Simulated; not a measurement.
# Cu2Si2Sm2, a composed functional: a self-consistent calculation at fixed positions

Program: an electronic-structure code (development build), plane waves with its own PAW datasets. The cell matches entry 1542216 of the Crystallography Open Database, at 1.006 times its volume per atom.

## Input

Lengths are in Å, energies in eV and positions fractional. Keys for the starting density, mixing and convergence are left out.

```yaml
crystal:
  lattice:
    - [4.19286526, 0.0, 0.0]
    - [-2.09643263, 3.63113152, 0.0]
    - [0.0, 0.0, 7.68341307]
  atoms:
    - { symbol: Cu, position: [0.3333, 0.6667, 0.25] }
    - { symbol: Cu, position: [0.6666, 0.3333, 0.75] }
    - { symbol: Si, position: [0.3333, 0.6667, 0.75] }
    - { symbol: Si, position: [0.6666, 0.3333, 0.25] }
    - { symbol: Sm, position: [0.0, 0.0, 0.0] }
    - { symbol: Sm, position: [0.0, 0.0, 0.5] }
kpoints:
  mp_grid: { grid: [5, 5, 3], shift: [0.0, 0.0, 0.0] }
magnetization:
  spin_polarized: false
scf:
  occupations: { method: fermi_dirac, width: 0.0195 }
  lower_state_search: "off"
hamiltonian:
  pseudopotentials: { kind: paw }
  xc: { exchange: rpbe, correlation: lda }
basis:
  ecutwfc: 420
```

## Result

- Free energy: -31277.3793 eV per cell, -5212.8966 eV per atom (its zero depends on the PAW datasets)
- Energy extrapolated to zero smearing: -31277.3600 eV per cell
- Valence electrons: 78
- k-points at the start of the run: 18
- Spin: not polarised

Electrons near each atom are the smooth valence density's integral over a sphere (radii in Å: Cu 1.40, Si 1.40, Sm 1.40). The spheres may overlap, only waves up to 11 Å⁻¹ are summed, and the values aren't ionic charges.

| Atom | Electrons |
|---|---|
| Cu 1 | 18.76 |
| Cu 2 | 18.76 |
| Si 3 | 3.50 |
| Si 4 | 3.50 |
| Sm 5 | 13.74 |
| Sm 6 | 13.74 |

Long-wave Fourier components of the smooth valence density, as its integral over the cell times exp(-iG·r), in electrons:

| h k l | d, Å | Re | Im |
|---|---|---|---|
| 0 0 2 | 3.842 | -14.6 | 0.00 |
| 0 1 0 | 3.631 | 2.89 | 0.00 |
| 1 0 0 | 3.631 | 2.87 | -0.01 |
| 1 -1 0 | 3.631 | 2.87 | -0.01 |
| 0 1 1 | 3.283 | 23.7 | 0.00 |
| 0 1 -1 | 3.283 | -23.7 | 0.00 |
| 1 0 1 | 3.283 | -23.7 | -0.01 |
| 1 0 -1 | 3.283 | 23.7 | 0.01 |
| 1 -1 1 | 3.283 | 23.7 | 0.01 |
| 1 -1 -1 | 3.283 | -23.7 | -0.01 |
| 0 1 2 | 2.639 | 29.6 | 0.00 |
| 0 1 -2 | 2.639 | 29.6 | 0.00 |
| 1 0 2 | 2.639 | 29.6 | 0.00 |
| 1 0 -2 | 2.639 | 29.6 | 0.00 |

This state isn't known to be the ground state.
